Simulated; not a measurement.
# Li2F2, B3LYP5: a self-consistent calculation at fixed positions

Program: an electronic-structure code (development build), plane waves with its own PAW datasets. The cell is strained, with displaced atoms. It was generated, and needn't be a real material.

## Input

Lengths are in Å, energies in eV and positions fractional. Keys for the starting density, mixing and convergence are left out.

```yaml
crystal:
  lattice:
    - [-1.926693, 4.005116, 2.030824]
    - [2.064269, 0.037481, 2.093438]
    - [2.042574, 2.03091, 0.059177]
  atoms:
    - { symbol: Li, position: [0.967318, 0.087533, 0.994803] }
    - { symbol: Li, position: [0.493592, 0.538085, 0.979052] }
    - { symbol: F, position: [0.262926, 0.74371, 0.592083] }
    - { symbol: F, position: [0.788299, 0.342222, 0.425144] }
kpoints:
  mp_grid: { grid: [2, 4, 5], shift: [0, 0, 0] }
magnetization:
  spin_polarized: false
scf:
  occupations: { method: fermi_dirac, width: 0.1437 }
hamiltonian:
  pseudopotentials: { kind: paw }
  xc: b3lyp5
basis:
  ecutwfc: 420
```

## Result

The hybrid ran on the mesh above. Its free energy and density were then corrected to a 4×7×8 mesh, by adding the change that a BLYP run showed between the two meshes.

- Free energy: -2036.5557 eV per cell, -509.1389 eV per atom (its zero depends on the PAW datasets)
- Valence electrons: 20
- k-points at the start of the run: 22
- Spin: not polarised

Electrons near each atom are the smooth valence density's integral over a sphere (radii in Å: Li 1.40, F 0.96). The spheres may overlap, only waves up to 11 Å⁻¹ are summed, and the values aren't ionic charges.

| Atom | Electrons |
|---|---|
| Li 1 | 4.13 |
| Li 2 | 3.86 |
| F 3 | 6.79 |
| F 4 | 6.80 |

Long-wave Fourier components of the smooth valence density, as its integral over the cell times exp(-iG·r), in electrons:

| h k l | d, Å | Re | Im |
|---|---|---|---|
| 1 0 0 | 4.590 | 0.98 | 0.17 |
| 0 1 1 | 2.483 | -2.22 | 0.01 |
| 0 1 0 | 2.477 | -3.11 | 0.31 |
| 1 0 1 | 2.423 | 4.08 | -0.79 |
| 1 1 1 | 2.401 | -5.18 | 3.84 |
| 1 -1 0 | 2.342 | -6.34 | 0.61 |
| 0 0 1 | 2.311 | -4.79 | 0.71 |
| 2 0 0 | 2.295 | -5.55 | 3.71 |
| 1 1 0 | 2.046 | 9.91 | -4.02 |
| 1 -1 -1 | 2.017 | 10.3 | 2.49 |
| 2 0 1 | 2.007 | 9.85 | -1.80 |
| 2 1 1 | 1.891 | 0.34 | -0.39 |
| 2 -1 0 | 1.837 | 0.55 | 0.67 |
| 1 0 -1 | 1.828 | -4.10 | 0.81 |

This state isn't known to be the ground state.
